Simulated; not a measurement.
# Co2F6K2, PBEsol +U: a self-consistent calculation at fixed positions

Program: an electronic-structure code (development build), plane waves with its own PAW datasets. The cell is a known structure type with other elements put in, at an estimated volume. It was generated, and needn't be a real material.

## Input

Lengths are in Å, energies in eV and positions fractional. Keys for the starting density, mixing and convergence are left out.

```yaml
crystal:
  lattice:
    - [4.20655316, 0.0, 0.0]
    - [0.0, 4.20655316, 0.0]
    - [0.0, 0.0, 8.41310631]
  atoms:
    - { symbol: Co, position: [0.0, 0.0, 0.0], spin: 3.0 }
    - { symbol: Co, position: [0.0, 0.0, 0.5], spin: 3.0 }
    - { symbol: F, position: [0.5, 0.0, 0.0] }
    - { symbol: F, position: [0.5, 0.0, 0.5] }
    - { symbol: F, position: [0.0, 0.5, 0.0] }
    - { symbol: F, position: [0.0, 0.5, 0.5] }
    - { symbol: F, position: [0.0, 0.0, 0.25] }
    - { symbol: F, position: [0.0, 0.0, 0.75] }
    - { symbol: K, position: [0.5, 0.5, 0.25] }
    - { symbol: K, position: [0.5, 0.5, 0.75] }
kpoints:
  mp_grid: { grid: [4, 4, 2], shift: [0.5, 0.5, 0.0] }
magnetization:
  spin_polarized: true
scf:
  occupations: { method: fermi_dirac, width: 0.052 }
  lower_state_search: full
hamiltonian:
  pseudopotentials: { kind: paw }
  xc: pbesol
  hubbard:
    projectors: all-electron-ortho-atomic
    sites: [{ species: Co, l: d, u_eff: 3.79 }]
basis:
  ecutwfc: 420
```

## Result

- Free energy: -18023.8954 eV per cell, -1802.3895 eV per atom (its zero depends on the PAW datasets)
- Energy extrapolated to zero smearing: -18023.8954 eV per cell
- Valence electrons: 94
- k-points at the start of the run: 16 (the crystal's symmetry wasn't imposed)
- Spin: collinear
- Total spin moment of the cell: about 0.0 μB

Electrons near each atom are the smooth valence density's integral over a sphere (radii in Å: Co 1.39, F 0.96, K 1.40). The spheres may overlap, only waves up to 11 Å⁻¹ are summed, and the values aren't ionic charges. The spin moments are the program's own, from other spheres that don't overlap.

| Atom | Electrons | Spin moment, μB |
|---|---|---|
| Co 1 | 16.18 | -2.65 |
| Co 2 | 16.18 | 2.65 |
| F 3 | 6.68 | -0.05 |
| F 4 | 6.68 | 0.05 |
| F 5 | 6.68 | -0.05 |
| F 6 | 6.68 | 0.05 |
| F 7 | 6.68 | 0.00 |
| F 8 | 6.68 | 0.00 |
| K 9 | 7.82 | 0.00 |
| K 10 | 7.82 | 0.00 |

Long-wave Fourier components of the smooth valence density, as its integral over the cell times exp(-iG·r), in electrons:

| h k l | d, Å | Re | Im |
|---|---|---|---|
| 0 1 0 | 4.207 | 27.8 | 0.00 |
| 1 0 0 | 4.207 | 27.8 | 0.00 |
| 0 0 2 | 4.207 | 27.8 | 0.00 |
| 0 1 1 | 3.763 | -0.03 | 0.00 |
| 0 1 -1 | 3.763 | 0.03 | 0.00 |
| 1 1 0 | 2.974 | 23.7 | 0.00 |
| 1 -1 0 | 2.974 | 23.7 | 0.00 |
| 0 1 2 | 2.974 | 23.7 | 0.00 |
| 0 1 -2 | 2.974 | 23.7 | 0.00 |
| 1 0 2 | 2.974 | 23.7 | 0.00 |
| 1 0 -2 | 2.974 | 23.6 | 0.00 |
| 1 1 1 | 2.804 | -0.05 | 0.00 |
| 1 1 -1 | 2.804 | -0.03 | 0.00 |
| 1 -1 1 | 2.804 | 0.05 | 0.00 |

This state isn't known to be the ground state.
